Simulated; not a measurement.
# Al4C4Mg, PBE: a self-consistent calculation at fixed positions

Program: an electronic-structure code (development build), plane waves with its own PAW datasets. The cell is a crystal's, with a point defect. It was generated, and needn't be a real material.

## Input

Lengths are in Å, energies in eV and positions fractional. Keys for the starting density, mixing and convergence are left out.

```yaml
crystal:
  lattice:
    - [5.187551, 3.100721, 0.058849]
    - [-1.682973, 3.020682, 0.005434]
    - [0.046004, 0.037369, 6.02235]
  atoms:
    - { symbol: Al, position: [0.142265, 0.520989, 0.40195] }
    - { symbol: Al, position: [0.65493, 0.040641, 0.38035] }
    - { symbol: Al, position: [0.336102, 0.991185, 0.657299] }
    - { symbol: Al, position: [0.811203, 0.51281, 0.623909] }
    - { symbol: C, position: [0.157914, 0.536575, 0.72306] }
    - { symbol: C, position: [0.648277, 0.032046, 0.750048] }
    - { symbol: C, position: [0.326417, 0.998411, 0.2596] }
    - { symbol: C, position: [0.842458, 0.508441, 0.259201] }
    - { symbol: Mg, position: [0.52028, 0.500584, 0.988117] }
kpoints:
  mp_grid: { grid: [3, 5, 3], shift: [0.0, 0.0, 0.5] }
magnetization:
  spin_polarized: false
scf:
  occupations: { method: methfessel_paxton, width: 0.0159 }
  lower_state_search: "off"
hamiltonian:
  pseudopotentials: { kind: paw }
  xc: pbe
total_charge: 1
basis:
  ecutwfc: 420
```

## Result

- Free energy: -5076.8114 eV per cell, -564.0902 eV per atom (its zero depends on the PAW datasets)
- Energy extrapolated to zero smearing: -5076.8113 eV per cell
- Valence electrons: 37
- k-points at the start of the run: 23
- Spin: not polarised

Electrons near each atom are the smooth valence density's integral over a sphere (radii in Å: Al 1.40, C 1.06, Mg 1.40). The spheres may overlap, only waves up to 11 Å⁻¹ are summed, and the values aren't ionic charges.

| Atom | Electrons |
|---|---|
| Al 1 | 2.74 |
| Al 2 | 2.53 |
| Al 3 | 2.72 |
| Al 4 | 2.61 |
| C 5 | 3.67 |
| C 6 | 3.73 |
| C 7 | 3.45 |
| C 8 | 3.53 |
| Mg 9 | 8.89 |

Long-wave Fourier components of the smooth valence density, as its integral over the cell times exp(-iG·r), in electrons:

| h k l | d, Å | Re | Im |
|---|---|---|---|
| 1 0 0 | 6.040 | -8.69 | 1.08 |
| 0 0 1 | 6.021 | 2.39 | 1.22 |
| 1 0 1 | 4.306 | -8.21 | 0.00 |
| 1 0 -1 | 4.224 | -8.35 | 2.58 |
| 0 1 0 | 3.456 | -7.45 | 0.28 |
| 1 1 0 | 3.040 | 1.83 | -0.43 |
| 2 0 0 | 3.020 | 2.07 | -2.44 |
| 0 0 2 | 3.011 | -2.20 | 0.75 |
| 0 1 1 | 3.001 | -6.43 | -0.48 |
| 0 1 -1 | 2.994 | -6.44 | 0.28 |
| 1 -1 0 | 2.961 | 0.07 | -1.92 |
| 1 1 1 | 2.727 | 0.76 | -0.09 |
| 2 0 1 | 2.721 | 14.4 | -0.59 |
| 1 0 2 | 2.716 | -7.10 | -0.41 |

This state isn't known to be the ground state.
